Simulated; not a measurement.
# Gd15N15, PBEsol: a self-consistent calculation at fixed positions

Program: an electronic-structure code (development build), plane waves with its own PAW datasets. The cell is a slab in vacuum. It was generated, and needn't be a real material.

## Input

Lengths are in Å, energies in eV and positions fractional. Keys for the starting density, mixing and convergence are left out.

```yaml
crystal:
  lattice:
    - [3.636076, 0.0, 0.0]
    - [-1.777374, -8.084216, 0.0]
    - [0.0, 0.0, 27.551907]
  atoms:
    - { symbol: Gd, position: [0.25037, 0.746149, 0.027059] }
    - { symbol: Gd, position: [0.533618, 0.364264, 0.07571] }
    - { symbol: Gd, position: [0.841538, 0.983302, 0.112963] }
    - { symbol: Gd, position: [0.202696, 0.663361, 0.153064] }
    - { symbol: Gd, position: [0.433121, 0.287493, 0.191836] }
    - { symbol: Gd, position: [0.849984, 0.938537, 0.23649] }
    - { symbol: Gd, position: [0.124756, 0.570937, 0.280537] }
    - { symbol: Gd, position: [0.448928, 0.223208, 0.316128] }
    - { symbol: Gd, position: [0.775183, 0.834393, 0.359673] }
    - { symbol: Gd, position: [0.11783, 0.48233, 0.408215] }
    - { symbol: Gd, position: [0.417699, 0.120874, 0.439584] }
    - { symbol: Gd, position: [0.739864, 0.771939, 0.489529] }
    - { symbol: Gd, position: [0.057053, 0.41329, 0.52325] }
    - { symbol: Gd, position: [0.381565, 0.039669, 0.579667] }
    - { symbol: Gd, position: [0.701051, 0.68742, 0.6183] }
    - { symbol: "N", position: [0.078591, 0.416491, 0.011756] }
    - { symbol: "N", position: [0.388035, 0.035284, 0.045669] }
    - { symbol: "N", position: [0.702489, 0.688543, 0.095524] }
    - { symbol: "N", position: [0.045504, 0.332229, 0.133667] }
    - { symbol: "N", position: [0.386941, 0.992453, 0.171942] }
    - { symbol: "N", position: [0.678099, 0.587867, 0.214548] }
    - { symbol: "N", position: [0.980822, 0.2532, 0.261788] }
    - { symbol: "N", position: [0.27331, 0.910258, 0.302187] }
    - { symbol: "N", position: [0.616482, 0.527917, 0.341734] }
    - { symbol: "N", position: [0.957392, 0.195192, 0.379106] }
    - { symbol: "N", position: [0.237509, 0.816399, 0.426863] }
    - { symbol: "N", position: [0.539118, 0.449709, 0.465067] }
    - { symbol: "N", position: [0.867911, 0.121305, 0.508457] }
    - { symbol: "N", position: [0.160117, 0.727037, 0.547302] }
    - { symbol: "N", position: [0.561676, 0.380791, 0.590496] }
kpoints:
  mp_grid: { grid: [5, 3, 1], shift: [0.5, 0.0, 0.0] }
magnetization:
  spin_polarized: false
scf:
  occupations: { method: fermi_dirac }
  lower_state_search: "off"
hamiltonian:
  pseudopotentials: { kind: paw }
  xc: pbesol
basis:
  ecutwfc: 420
```

## Result

- Free energy: -144021.6339 eV per cell, -4800.7211 eV per atom (its zero depends on the PAW datasets)
- Energy extrapolated to zero smearing: -144015.8369 eV per cell
- Valence electrons: 345
- k-points at the start of the run: 8
- Spin: not polarised

Electrons near each atom are the smooth valence density's integral over a sphere (radii in Å: Gd 1.40, N 1.02). The spheres may overlap, only waves up to 11 Å⁻¹ are summed, and the values aren't ionic charges.

| Atom | Electrons |
|---|---|
| Gd 1 | 15.82 |
| Gd 2 | 15.80 |
| Gd 3 | 15.90 |
| Gd 4 | 15.88 |
| Gd 5 | 15.94 |
| Gd 6 | 15.83 |
| Gd 7 | 15.84 |
| Gd 8 | 15.92 |
| Gd 9 | 15.84 |
| Gd 10 | 15.92 |
| Gd 11 | 15.81 |
| Gd 12 | 15.87 |
| Gd 13 | 15.87 |
| Gd 14 | 15.75 |
| Gd 15 | 15.81 |
| N 16 | 4.36 |
| N 17 | 4.47 |
| N 18 | 4.69 |
| N 19 | 4.72 |
| N 20 | 4.70 |
| N 21 | 4.62 |
| N 22 | 4.69 |
| N 23 | 4.66 |
| N 24 | 4.67 |
| N 25 | 4.64 |
| N 26 | 4.64 |
| N 27 | 4.73 |
| N 28 | 4.58 |
| N 29 | 4.64 |
| N 30 | 4.45 |

Long-wave Fourier components of the smooth valence density, as its integral over the cell times exp(-iG·r), in electrons:

| h k l | d, Å | Re | Im |
|---|---|---|---|
| 0 0 1 | 27.552 | -63.6 | -148 |
| 0 0 2 | 13.776 | 37.5 | -46.2 |
| 0 0 3 | 9.184 | -18.3 | -9.27 |
| 0 1 0 | 8.084 | -7.89 | 15.0 |
| 0 1 1 | 7.757 | -7.41 | 1.29 |
| 0 1 -1 | 7.757 | 8.35 | 1.55 |
| 0 1 2 | 6.972 | 5.67 | 6.38 |
| 0 1 -2 | 6.972 | -18.4 | 9.47 |
| 0 0 4 | 6.888 | -9.15 | -35.1 |
| 0 1 3 | 6.068 | -6.69 | 15.4 |
| 0 1 -3 | 6.068 | -1.43 | 9.91 |
| 0 0 5 | 5.510 | 6.99 | -7.98 |
| 0 1 4 | 5.243 | -5.03 | -3.75 |
| 0 1 -4 | 5.243 | -7.49 | -3.92 |

This state isn't known to be the ground state.
